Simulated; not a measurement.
# Nb6S6C3, a composed functional: a self-consistent calculation at fixed positions

Program: an electronic-structure code (development build), plane waves with its own PAW datasets. The cell is a slab in vacuum. It was generated, and needn't be a real material.

## Input

Lengths are in Å, energies in eV and positions fractional. Keys for the starting density, mixing and convergence are left out.

```yaml
crystal:
  lattice:
    - [3.285721, 0.0, 0.0]
    - [-1.579827, 2.735707, 0.0]
    - [0.0, 0.0, 41.13455887]
  atoms:
    - { symbol: Nb, position: [0.326412, 0.684304, 0.2066389] }
    - { symbol: Nb, position: [0.288535, 0.716245, 0.412269] }
    - { symbol: Nb, position: [0.24814, 0.765821, 0.61742175] }
    - { symbol: Nb, position: [0.636223, 0.367483, 0.35454482] }
    - { symbol: Nb, position: [0.603298, 0.423047, 0.55998862] }
    - { symbol: Nb, position: [0.546319, 0.452763, 0.7652461] }
    - { symbol: S, position: [0.31355, 0.693376, 0.31401573] }
    - { symbol: S, position: [0.263768, 0.735209, 0.52032155] }
    - { symbol: S, position: [0.220244, 0.775596, 0.72667742] }
    - { symbol: S, position: [0.659796, 0.341918, 0.24608536] }
    - { symbol: S, position: [0.600581, 0.365864, 0.45277029] }
    - { symbol: S, position: [0.561693, 0.430677, 0.65747811] }
    - { symbol: C, position: [0.971193, 0.044658, 0.38414566] }
    - { symbol: C, position: [0.922481, 0.08033, 0.58765777] }
    - { symbol: C, position: [0.868398, 0.102313, 0.7933611] }
kpoints:
  mp_grid: { grid: [6, 7, 1], shift: [0.0, 0.0, 0.0] }
magnetization:
  spin_polarized: false
scf:
  occupations: { method: cold, width: 0.0247 }
  lower_state_search: "off"
hamiltonian:
  pseudopotentials: { kind: paw }
  xc: { exchange: rpbe, correlation: pbe }
efield:
  axis: 3
  dipole_correction: true
basis:
  ecutwfc: 420
```

## Result

- Free energy: -33551.7293 eV per cell, -2236.7820 eV per atom (its zero depends on the PAW datasets)
- Energy extrapolated to zero smearing: -33551.7291 eV per cell
- Valence electrons: 126
- k-points at the start of the run: 22
- Spin: not polarised

Electrons near each atom are the smooth valence density's integral over a sphere (radii in Å: Nb 1.40, S 1.32, C 1.06). The spheres may overlap, only waves up to 11 Å⁻¹ are summed, and the values aren't ionic charges.

| Atom | Electrons |
|---|---|
| Nb 1 | 11.26 |
| Nb 2 | 11.70 |
| Nb 3 | 11.66 |
| Nb 4 | 11.64 |
| Nb 5 | 11.75 |
| Nb 6 | 11.64 |
| S 7 | 5.41 |
| S 8 | 5.45 |
| S 9 | 5.46 |
| S 10 | 5.41 |
| S 11 | 5.42 |
| S 12 | 5.43 |
| C 13 | 4.06 |
| C 14 | 4.07 |
| C 15 | 3.54 |

Long-wave Fourier components of the smooth valence density, as its integral over the cell times exp(-iG·r), in electrons:

| h k l | d, Å | Re | Im |
|---|---|---|---|
| 0 0 1 | 41.135 | -59.1 | -1.42 |
| 0 0 2 | 20.567 | -18.9 | -0.76 |
| 0 0 3 | 13.711 | 5.88 | -0.11 |
| 0 0 4 | 10.284 | -3.11 | -5.42 |
| 0 0 5 | 8.227 | 39.5 | 17.6 |
| 0 0 6 | 6.856 | -23.9 | -10.2 |
| 0 0 7 | 5.876 | -16.2 | -8.23 |
| 0 0 8 | 5.142 | 3.68 | 2.07 |
| 0 0 9 | 4.571 | 17.4 | 13.1 |
| 0 0 10 | 4.114 | -3.48 | -6.02 |
| 0 0 11 | 3.740 | -3.60 | -2.53 |
| 0 0 12 | 3.428 | -5.12 | -3.73 |
| 0 0 13 | 3.164 | 0.04 | 0.18 |
| 0 0 14 | 2.938 | 6.59 | 12.3 |

This state isn't known to be the ground state.
